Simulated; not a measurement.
# Er2Ru2As2O2, PBE: a self-consistent calculation at fixed positions

Program: an electronic-structure code (development build), plane waves with its own PAW datasets. The cell is a known structure type with other elements put in, then strained and with its atoms displaced. It was generated, and needn't be a real material.

## Input

Lengths are in Å, energies in eV and positions fractional. Keys for the starting density, mixing and convergence are left out.

```yaml
crystal:
  lattice:
    - [3.999717, 0.006213, -0.003509]
    - [0.006194, 3.942758, 0.049644]
    - [-0.006986, 0.099151, 7.939294]
  atoms:
    - { symbol: Er, position: [0.248015, 0.243412, 0.130704] }
    - { symbol: Er, position: [0.751642, 0.753284, 0.857248] }
    - { symbol: Ru, position: [0.731217, 0.258994, 0.505926] }
    - { symbol: Ru, position: [0.254727, 0.731918, 0.506819] }
    - { symbol: As, position: [0.262336, 0.218102, 0.668567] }
    - { symbol: As, position: [0.736935, 0.751529, 0.333847] }
    - { symbol: O, position: [0.758237, 0.227701, 0.991899] }
    - { symbol: O, position: [0.255313, 0.728262, 0.001322] }
kpoints:
  mp_grid: { grid: [5, 5, 3], shift: [0.5, 0.0, 0.0] }
magnetization:
  spin_polarized: false
scf:
  occupations: { method: fermi_dirac }
  lower_state_search: "off"
hamiltonian:
  pseudopotentials: { kind: paw }
  xc: pbe
basis:
  ecutwfc: 420
```

## Result

- Free energy: -46784.3707 eV per cell, -5848.0463 eV per atom (its zero depends on the PAW datasets)
- Energy extrapolated to zero smearing: -46783.7842 eV per cell
- Valence electrons: 118
- k-points at the start of the run: 38
- Spin: not polarised

Electrons near each atom are the smooth valence density's integral over a sphere (radii in Å: Er 1.40, Ru 1.40, As 1.40, O 0.95). The spheres may overlap, only waves up to 11 Å⁻¹ are summed, and the values aren't ionic charges.

| Atom | Electrons |
|---|---|
| Er 1 | 20.13 |
| Er 2 | 20.11 |
| Ru 3 | 15.56 |
| Ru 4 | 15.55 |
| As 5 | 14.73 |
| As 6 | 14.56 |
| O 7 | 5.70 |
| O 8 | 5.70 |

Long-wave Fourier components of the smooth valence density, as its integral over the cell times exp(-iG·r), in electrons:

| h k l | d, Å | Re | Im |
|---|---|---|---|
| 0 0 1 | 7.937 | -5.23 | 2.55 |
| 1 0 0 | 4.000 | -3.17 | -0.08 |
| 0 0 2 | 3.969 | 17.2 | -1.67 |
| 0 1 0 | 3.942 | 1.50 | 0.20 |
| 1 0 -1 | 3.575 | 8.16 | -0.98 |
| 1 0 1 | 3.569 | -2.41 | -1.03 |
| 0 1 1 | 3.566 | -3.50 | 0.47 |
| 0 1 -1 | 3.496 | 6.29 | -2.64 |
| 0 1 2 | 2.833 | -46.2 | -3.64 |
| 1 0 -2 | 2.820 | 44.1 | -1.96 |
| 1 0 2 | 2.815 | -45.1 | -1.86 |
| 1 1 0 | 2.812 | -20.1 | -0.04 |
| 1 -1 0 | 2.803 | 20.1 | -0.76 |
| 0 1 -2 | 2.762 | 40.0 | -0.30 |

This state isn't known to be the ground state.
